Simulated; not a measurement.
# RuNaO2, PBE: a self-consistent calculation at fixed positions

Program: an electronic-structure code (development build), plane waves with its own PAW datasets. The cell is strained, with displaced atoms. It was generated, and needn't be a real material.

## Input

Lengths are in Å, energies in eV and positions fractional. Keys for the starting density, mixing and convergence are left out.

```yaml
crystal:
  lattice:
    - [1.559201, 2.708319, 0.001389]
    - [-1.470152, 2.656907, -0.000355]
    - [-0.026506, -1.787319, 5.708188]
  atoms:
    - { symbol: Ru, position: [0.543391, 0.50082, 0.527347], spin: 2, spin_axis: [1.0, 0.0, 0.0] }
    - { symbol: Na, position: [0.907411, 0.010238, 0.993179] }
    - { symbol: O, position: [0.184195, 0.32116, 0.705206] }
    - { symbol: O, position: [0.757169, 0.775708, 0.348873] }
kpoints:
  mp_grid: { grid: [7, 7, 3], shift: [0.0, 0.5, 0.5] }
magnetization:
  noncollinear: true
  spin_orbit: false
  spin_spiral: { q: [0.0, 0.0, 0.0] }
scf:
  occupations: { method: fermi_dirac, width: 0.1206 }
hamiltonian:
  pseudopotentials: { kind: paw }
  xc: pbe
basis:
  ecutwfc: 420
```

## Result

- Free energy: -8498.4923 eV per cell, -2124.6231 eV per atom (its zero depends on the PAW datasets)
- Energy extrapolated to zero smearing: -8498.4363 eV per cell
- Valence electrons: 37
- k-points at the start of the run: 74
- Spin: spinor wavefunctions

Electrons near each atom are the smooth valence density's integral over a sphere (radii in Å: Ru 1.40, Na 1.40, O 0.95). The spheres may overlap, only waves up to 11 Å⁻¹ are summed, and the values aren't ionic charges. The spin moments are the program's own, under a smooth weight round each atom that overlaps its neighbours', so an atom can show some of a neighbour's spin and they needn't add up to the total. Each is in the spiral's frame at its atom.

| Atom | Electrons | Spin moment (x, y, z), μB |
|---|---|---|
| Ru 1 | 15.82 | 0.63, 0.00, 0.00 |
| Na 2 | 8.37 | 0.01, 0.00, 0.00 |
| O 3 | 5.77 | 0.17, 0.00, 0.00 |
| O 4 | 5.72 | 0.15, 0.00, 0.00 |

Long-wave Fourier components of the smooth valence density, as the integral over the cell of the density times exp(-iG·r), in electrons:

| h k l | d, Å | Re | Im |
|---|---|---|---|
| 0 0 1 | 5.708 | -10.3 | 3.51 |
| 0 0 2 | 2.854 | 9.87 | -0.68 |
| 1 1 -1 | 2.649 | 0.02 | 3.94 |
| 1 0 0 | 2.644 | -1.12 | 6.08 |
| 0 1 0 | 2.570 | -3.15 | -0.01 |
| 1 1 0 | 2.559 | 5.47 | 1.76 |
| 1 0 -1 | 2.553 | 6.21 | -0.34 |
| 0 1 -1 | 2.488 | 7.54 | 1.55 |
| 1 1 -2 | 2.272 | 17.1 | 3.97 |
| 1 0 1 | 2.270 | 16.6 | 0.44 |
| 0 1 1 | 2.221 | 18.3 | -4.33 |
| 1 1 1 | 2.112 | 2.02 | 4.81 |
| 1 0 -2 | 2.107 | 1.94 | 4.20 |
| 0 1 -2 | 2.072 | 5.00 | -2.68 |

This state isn't known to be the ground state.
